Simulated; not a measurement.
# AgO6Zr3, PBE: a self-consistent calculation at fixed positions

Program: an electronic-structure code (development build), plane waves with its own PAW datasets. The cell is a known structure type with other elements put in, then strained and with its atoms displaced. It was generated, and needn't be a real material.

## Input

Lengths are in Å, energies in eV and positions fractional. Keys for the starting density, mixing and convergence are left out.

```yaml
crystal:
  lattice:
    - [3.392385, 0.021044, -0.02603]
    - [-0.041734, 5.258705, 0.098073]
    - [-1.495274, -0.018408, 6.187071]
  atoms:
    - { symbol: Ag, position: [0.908598, 0.970153, 0.975312] }
    - { symbol: O, position: [0.184794, 0.791427, 0.821811] }
    - { symbol: O, position: [0.93841, 0.192776, 0.204342] }
    - { symbol: O, position: [0.165089, 0.310646, 0.920216] }
    - { symbol: O, position: [0.802882, 0.703551, 0.09622] }
    - { symbol: Zr, position: [0.026659, 0.052511, 0.496279] }
    - { symbol: Zr, position: [0.325515, 0.494068, 0.22653] }
    - { symbol: Zr, position: [0.60194, 0.544026, 0.747954] }
    - { symbol: O, position: [0.477829, 0.718078, 0.489127] }
    - { symbol: O, position: [0.552066, 0.262263, 0.545955] }
kpoints:
  mp_grid: { grid: [6, 4, 3], shift: [0.5, 0.0, 0.0] }
magnetization:
  spin_polarized: false
scf:
  occupations: { method: gaussian, width: 0.2852 }
  lower_state_search: "off"
hamiltonian:
  pseudopotentials: { kind: paw }
  xc: pbe
basis:
  ecutwfc: 420
```

## Result

- Free energy: -23548.5618 eV per cell, -2354.8562 eV per atom (its zero depends on the PAW datasets)
- Energy extrapolated to zero smearing: -23548.4833 eV per cell
- Valence electrons: 91
- k-points at the start of the run: 36
- Spin: not polarised

Electrons near each atom are the smooth valence density's integral over a sphere (radii in Å: Ag 1.40, O 0.95, Zr 1.40). The spheres may overlap, only waves up to 11 Å⁻¹ are summed, and the values aren't ionic charges.

| Atom | Electrons |
|---|---|
| Ag 1 | 20.02 |
| O 2 | 5.91 |
| O 3 | 5.92 |
| O 4 | 5.75 |
| O 5 | 6.04 |
| Zr 6 | 10.51 |
| Zr 7 | 10.51 |
| Zr 8 | 10.90 |
| O 9 | 5.92 |
| O 10 | 5.91 |

Long-wave Fourier components of the smooth valence density, as its integral over the cell times exp(-iG·r), in electrons:

| h k l | d, Å | Re | Im |
|---|---|---|---|
| 0 0 1 | 6.175 | 11.0 | 2.95 |
| 0 1 0 | 5.259 | 4.88 | 2.43 |
| 0 1 1 | 4.038 | 0.55 | 7.39 |
| 0 1 -1 | 3.970 | 10.8 | 4.04 |
| 1 0 0 | 3.291 | 10.6 | 2.91 |
| 1 0 -1 | 3.250 | 19.5 | 9.13 |
| 0 0 2 | 3.087 | 12.2 | 1.16 |
| 1 1 0 | 2.793 | 20.6 | 3.04 |
| 1 -1 0 | 2.787 | 25.8 | 10.9 |
| 1 -1 -1 | 2.773 | -0.56 | 4.87 |
| 1 1 -1 | 2.756 | -6.70 | 6.58 |
| 0 1 2 | 2.683 | 19.7 | 5.00 |
| 1 0 1 | 2.650 | 16.5 | 1.17 |
| 0 1 -2 | 2.643 | 22.6 | -5.38 |

This state isn't known to be the ground state.
